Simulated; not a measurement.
# Cs2N2F6, a composed functional: a self-consistent calculation at fixed positions

Program: an electronic-structure code (development build), plane waves with its own PAW datasets. The cell is a known structure type with other elements put in, then strained and with its atoms displaced. It was generated, and needn't be a real material.

## Input

Lengths are in Å, energies in eV and positions fractional. Keys for the starting density, mixing and convergence are left out.

```yaml
crystal:
  lattice:
    - [6.111618, 0.020127, 0.029755]
    - [0.017734, 5.285069, -0.003435]
    - [0.025376, -0.003325, 5.22898]
  atoms:
    - { symbol: Cs, position: [0.001723, 0.499223, 0.586481] }
    - { symbol: Cs, position: [0.501181, 0.012296, 0.405426] }
    - { symbol: "N", position: [0.00476, 0.007882, 0.00552] }
    - { symbol: "N", position: [0.495295, 0.504798, 0.007635] }
    - { symbol: F, position: [0.176338, 0.012913, 0.885313] }
    - { symbol: F, position: [0.820915, 0.000287, 0.879929] }
    - { symbol: F, position: [0.682636, 0.501678, 0.12877] }
    - { symbol: F, position: [0.320602, 0.503925, 0.109793] }
    - { symbol: F, position: [0.999825, 0.000429, 0.240589] }
    - { symbol: F, position: [0.49797, 0.505757, 0.778008] }
kpoints:
  mp_grid: { grid: [3, 4, 4], shift: [0.5, 0.0, 0.5] }
magnetization:
  spin_polarized: false
scf:
  occupations: { method: gaussian, width: 0.0255 }
  lower_state_search: "off"
hamiltonian:
  pseudopotentials: { kind: paw }
  xc: { exchange: r2scan, correlation: pbesol }
basis:
  ecutwfc: 500
```

## Result

- Free energy: -17006.7907 eV per cell, -1700.6791 eV per atom (its zero depends on the PAW datasets)
- Energy extrapolated to zero smearing: -17006.7896 eV per cell
- Valence electrons: 70
- k-points at the start of the run: 24
- Spin: not polarised

Electrons near each atom are the smooth valence density's integral over a sphere (radii in Å: Cs 1.40, N 1.02, F 0.96). The spheres may overlap, only waves up to 11 Å⁻¹ are summed, and the values aren't ionic charges.

| Atom | Electrons |
|---|---|
| Cs 1 | 6.71 |
| Cs 2 | 6.71 |
| N 3 | 7.23 |
| N 4 | 7.50 |
| F 5 | 7.14 |
| F 6 | 6.98 |
| F 7 | 6.97 |
| F 8 | 7.20 |
| F 9 | 7.12 |
| F 10 | 7.18 |

Long-wave Fourier components of the smooth valence density, as its integral over the cell times exp(-iG·r), in electrons:

| h k l | d, Å | Re | Im |
|---|---|---|---|
| 1 0 0 | 6.111 | 0.28 | -0.14 |
| 0 1 0 | 5.285 | 0.00 | -0.67 |
| 0 0 1 | 5.229 | 19.0 | -0.79 |
| 1 1 0 | 4.011 | 20.1 | -0.35 |
| 1 0 1 | 3.992 | -0.12 | -0.60 |
| 1 -1 0 | 3.984 | 20.8 | 0.69 |
| 1 0 -1 | 3.954 | -1.08 | -0.62 |
| 0 1 -1 | 3.720 | -0.52 | 0.19 |
| 0 1 1 | 3.715 | -0.40 | -0.11 |
| 1 1 1 | 3.191 | 19.7 | -0.88 |
| 1 -1 1 | 3.180 | 19.3 | 1.17 |
| 1 1 -1 | 3.174 | 20.3 | -0.05 |
| 1 -1 -1 | 3.158 | 21.5 | 0.80 |
| 2 0 0 | 3.056 | 9.76 | 0.05 |

This state isn't known to be the ground state.
